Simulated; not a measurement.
# Fe2H2O6, a composed functional: a self-consistent calculation at fixed positions

Program: an electronic-structure code (development build), plane waves with its own PAW datasets. The cell is a known structure type with other elements put in, at an estimated volume. It was generated, and needn't be a real material.

## Input

Lengths are in Å, energies in eV and positions fractional. Keys for the starting density, mixing and convergence are left out.

```yaml
crystal:
  lattice:
    - [2.392236, 4.14347, 0.0]
    - [-2.392236, 4.14347, 0.0]
    - [-2.392236, 1.381154, 4.414627]
  atoms:
    - { symbol: Fe, position: [0.3554, 0.2892, 0.0662] }
    - { symbol: Fe, position: [0.6446, 0.7108, 0.9338] }
    - { symbol: H, position: [0.14638, 0.70724, 0.43914] }
    - { symbol: H, position: [0.85362, 0.29276, 0.56086] }
    - { symbol: O, position: [0.56221, 0.21617, 0.73506] }
    - { symbol: O, position: [0.22162, 0.82715, 0.73506] }
    - { symbol: O, position: [0.95123, 0.48656, 0.73506] }
    - { symbol: O, position: [0.43779, 0.78383, 0.26494] }
    - { symbol: O, position: [0.77838, 0.17285, 0.26494] }
    - { symbol: O, position: [0.04877, 0.51344, 0.26494] }
kpoints:
  mp_grid: { grid: [5, 5, 4], shift: [0.0, 0.0, 0.0] }
magnetization:
  spin_polarized: false
scf:
  occupations: { method: fermi_dirac, width: 0.0159 }
  lower_state_search: "off"
hamiltonian:
  pseudopotentials: { kind: paw }
  xc: { exchange: r2scan, correlation: pbesol }
basis:
  ecutwfc: 500
```

## Result

- Free energy: -12414.2520 eV per cell, -1241.4252 eV per atom (its zero depends on the PAW datasets)
- Energy extrapolated to zero smearing: -12414.2478 eV per cell
- Valence electrons: 70
- k-points at the start of the run: 51
- Spin: not polarised

Electrons near each atom are the smooth valence density's integral over a sphere (radii in Å: Fe 1.40, H 0.66, O 0.95). The spheres may overlap, only waves up to 11 Å⁻¹ are summed, and the values aren't ionic charges.

| Atom | Electrons |
|---|---|
| Fe 1 | 16.04 |
| Fe 2 | 16.04 |
| H 3 | 0.33 |
| H 4 | 0.33 |
| O 5 | 5.48 |
| O 6 | 5.48 |
| O 7 | 5.48 |
| O 8 | 5.48 |
| O 9 | 5.48 |
| O 10 | 5.48 |

Long-wave Fourier components of the smooth valence density, as its integral over the cell times exp(-iG·r), in electrons:

| h k l | d, Å | Re | Im |
|---|---|---|---|
| 0 0 1 | 4.415 | 20.1 | 0.00 |
| 0 1 1 | 3.954 | -12.8 | 0.00 |
| 1 0 0 | 3.954 | -12.8 | 0.00 |
| 1 1 0 | 3.954 | -12.8 | 0.00 |
| 0 1 0 | 3.513 | -9.16 | 0.00 |
| 1 0 -1 | 3.513 | -9.16 | 0.00 |
| 1 1 1 | 3.513 | -9.16 | 0.00 |
| 1 1 -1 | 2.587 | -16.4 | 0.00 |
| 0 1 2 | 2.587 | -16.4 | 0.00 |
| 1 0 1 | 2.587 | -16.4 | 0.00 |
| 1 2 1 | 2.392 | 9.55 | 0.00 |
| 1 -1 -1 | 2.392 | 9.55 | 0.00 |
| 2 1 0 | 2.392 | 9.55 | 0.00 |
| 0 1 -1 | 2.232 | 2.04 | 0.00 |

This state isn't known to be the ground state.
